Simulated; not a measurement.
# Nd4N2O6Al2, PBE: a self-consistent calculation at fixed positions

Program: an electronic-structure code (development build), plane waves with its own PAW datasets. The cell is a slab in vacuum. It was generated, and needn't be a real material.

## Input

Lengths are in Å, energies in eV and positions fractional. Keys for the starting density, mixing and convergence are left out.

```yaml
crystal:
  lattice:
    - [3.713226, 0.0, 0.0]
    - [0.009433, -3.71149, 0.0]
    - [0.0, 0.0, 21.174834]
  atoms:
    - { symbol: Nd, position: [0.063518, 0.079042, 0.253493] }
    - { symbol: Nd, position: [0.564897, 0.559309, 0.551202] }
    - { symbol: "N", position: [0.575661, 0.597503, 0.240216] }
    - { symbol: "N", position: [0.066236, 0.079027, 0.538027] }
    - { symbol: O, position: [0.077277, 0.569159, 0.039642] }
    - { symbol: O, position: [0.583965, 0.085977, 0.339594] }
    - { symbol: O, position: [0.581935, 0.044791, 0.038355] }
    - { symbol: O, position: [0.088988, 0.578511, 0.340446] }
    - { symbol: Al, position: [0.078529, 0.089692, 0.048891] }
    - { symbol: Al, position: [0.563977, 0.574669, 0.341195] }
    - { symbol: O, position: [0.050382, 0.084735, 0.145283] }
    - { symbol: O, position: [0.573313, 0.596135, 0.437148] }
    - { symbol: Nd, position: [0.579367, 0.572112, 0.131309] }
    - { symbol: Nd, position: [0.088912, 0.087468, 0.423295] }
kpoints:
  mp_grid: { grid: [5, 5, 1], shift: [0.5, 0.5, 0.0] }
magnetization:
  spin_polarized: false
scf:
  occupations: { method: fermi_dirac }
  lower_state_search: "off"
hamiltonian:
  pseudopotentials: { kind: paw }
  xc: pbe
basis:
  ecutwfc: 420
```

## Result

- Free energy: -34584.6824 eV per cell, -2470.3345 eV per atom (its zero depends on the PAW datasets)
- Energy extrapolated to zero smearing: -34583.5591 eV per cell
- Valence electrons: 108
- k-points at the start of the run: 13
- Spin: not polarised

Electrons near each atom are the smooth valence density's integral over a sphere (radii in Å: Nd 1.40, N 1.02, O 0.95, Al 1.40). The spheres may overlap, only waves up to 11 Å⁻¹ are summed, and the values aren't ionic charges.

| Atom | Electrons |
|---|---|
| Nd 1 | 11.57 |
| Nd 2 | 11.50 |
| N 3 | 4.80 |
| N 4 | 4.65 |
| O 5 | 5.71 |
| O 6 | 5.83 |
| O 7 | 5.70 |
| O 8 | 5.84 |
| Al 9 | 3.56 |
| Al 10 | 4.04 |
| O 11 | 5.68 |
| O 12 | 5.66 |
| Nd 13 | 11.54 |
| Nd 14 | 11.57 |

Long-wave Fourier components of the smooth valence density, as its integral over the cell times exp(-iG·r), in electrons:

| h k l | d, Å | Re | Im |
|---|---|---|---|
| 0 0 1 | 21.175 | -16.1 | -53.0 |
| 0 0 2 | 10.587 | 12.6 | -7.77 |
| 0 0 3 | 7.058 | -5.35 | -8.38 |
| 0 0 4 | 5.294 | 0.40 | -14.6 |
| 0 0 5 | 4.235 | 2.15 | 1.98 |
| 1 0 0 | 3.713 | 0.07 | 0.46 |
| 0 1 0 | 3.712 | -0.32 | -0.48 |
| 1 0 1 | 3.657 | -1.11 | -2.91 |
| 1 0 -1 | 3.657 | 1.63 | 6.75 |
| 0 1 1 | 3.656 | -2.10 | -2.98 |
| 0 1 -1 | 3.656 | 2.06 | 6.01 |
| 0 0 6 | 3.529 | -8.59 | -8.67 |
| 1 0 2 | 3.504 | -0.14 | 8.09 |
| 1 0 -2 | 3.504 | -10.6 | -5.35 |

This state isn't known to be the ground state.
